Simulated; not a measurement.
# F8Li4Cs4, a composed functional: a self-consistent calculation at fixed positions

Program: an electronic-structure code (development build), plane waves with its own PAW datasets. The cell is strained, with displaced atoms. It was generated, and needn't be a real material.

## Input

Lengths are in Å, energies in eV and positions fractional. Keys for the starting density, mixing and convergence are left out.

```yaml
crystal:
  lattice:
    - [6.110221, -0.03796, 0.162571]
    - [3.09187, -5.950179, -0.000693]
    - [-0.103679, -0.11594, -8.05617]
  atoms:
    - { symbol: F, position: [0.66556, 0.671331, 0.747005] }
    - { symbol: F, position: [0.33789, 0.334894, 0.248472] }
    - { symbol: Li, position: [0.462763, 0.58962, 0.641678] }
    - { symbol: Li, position: [0.963883, 0.59028, 0.865221] }
    - { symbol: Li, position: [0.554674, 0.415376, 0.354184] }
    - { symbol: Li, position: [0.044915, 0.420927, 0.148558] }
    - { symbol: Cs, position: [0.662499, 0.185605, 0.926982] }
    - { symbol: Cs, position: [0.134241, 0.208279, 0.565399] }
    - { symbol: Cs, position: [0.34287, 0.816528, 0.076722] }
    - { symbol: Cs, position: [0.853653, 0.811623, 0.427499] }
    - { symbol: F, position: [0.15237, 0.712664, 0.753007] }
    - { symbol: F, position: [0.835117, 0.30281, 0.250817] }
    - { symbol: F, position: [0.602805, 0.284343, 0.570136] }
    - { symbol: F, position: [0.103752, 0.283886, 0.922161] }
    - { symbol: F, position: [0.400586, 0.724652, 0.422054] }
    - { symbol: F, position: [0.878814, 0.706931, 0.078332] }
kpoints:
  mp_grid: { grid: [4, 3, 3], shift: [0.5, 0.0, 0.5] }
magnetization:
  spin_polarized: false
scf:
  occupations: { method: cold, width: 0.0484 }
  lower_state_search: "off"
hamiltonian:
  pseudopotentials: { kind: paw }
  xc:
    exchange: { pbe: { weight: 1.0, kappa: 0.624, mu: 0.1466 } }
    correlation: pbe
basis:
  ecutwfc: 420
```

## Result

- Free energy: -29625.4492 eV per cell, -1851.5906 eV per atom (its zero depends on the PAW datasets)
- Energy extrapolated to zero smearing: -29625.4492 eV per cell
- Valence electrons: 104
- k-points at the start of the run: 18
- Spin: not polarised

Electrons near each atom are the smooth valence density's integral over a sphere (radii in Å: F 0.96, Li 1.40, Cs 1.40). The spheres may overlap, only waves up to 11 Å⁻¹ are summed, and the values aren't ionic charges.

| Atom | Electrons |
|---|---|
| F 1 | 6.70 |
| F 2 | 6.70 |
| Li 3 | 4.07 |
| Li 4 | 3.98 |
| Li 5 | 4.33 |
| Li 6 | 4.23 |
| Cs 7 | 6.69 |
| Cs 8 | 6.69 |
| Cs 9 | 6.70 |
| Cs 10 | 6.69 |
| F 11 | 6.68 |
| F 12 | 6.69 |
| F 13 | 6.69 |
| F 14 | 6.69 |
| F 15 | 6.69 |
| F 16 | 6.71 |

Long-wave Fourier components of the smooth valence density, as its integral over the cell times exp(-iG·r), in electrons:

| h k l | d, Å | Re | Im |
|---|---|---|---|
| 0 0 1 | 8.048 | -0.32 | -0.95 |
| 0 1 0 | 5.929 | -15.3 | 0.21 |
| 1 1 0 | 5.459 | 1.53 | -1.23 |
| 1 0 0 | 5.401 | 1.01 | 1.56 |
| 0 1 1 | 4.840 | -6.63 | 1.02 |
| 0 1 -1 | 4.710 | 7.02 | -0.42 |
| 1 0 -1 | 4.588 | 12.4 | -1.24 |
| 1 1 -1 | 4.565 | -13.4 | -0.12 |
| 1 1 1 | 4.471 | -11.8 | 0.13 |
| 1 0 1 | 4.388 | 12.1 | 0.83 |
| 0 0 2 | 4.024 | -0.88 | 0.49 |
| 0 1 2 | 3.375 | 11.4 | -0.17 |
| 1 2 0 | 3.338 | 3.10 | -0.50 |
| 1 0 -2 | 3.304 | -1.17 | -0.24 |

This state isn't known to be the ground state.
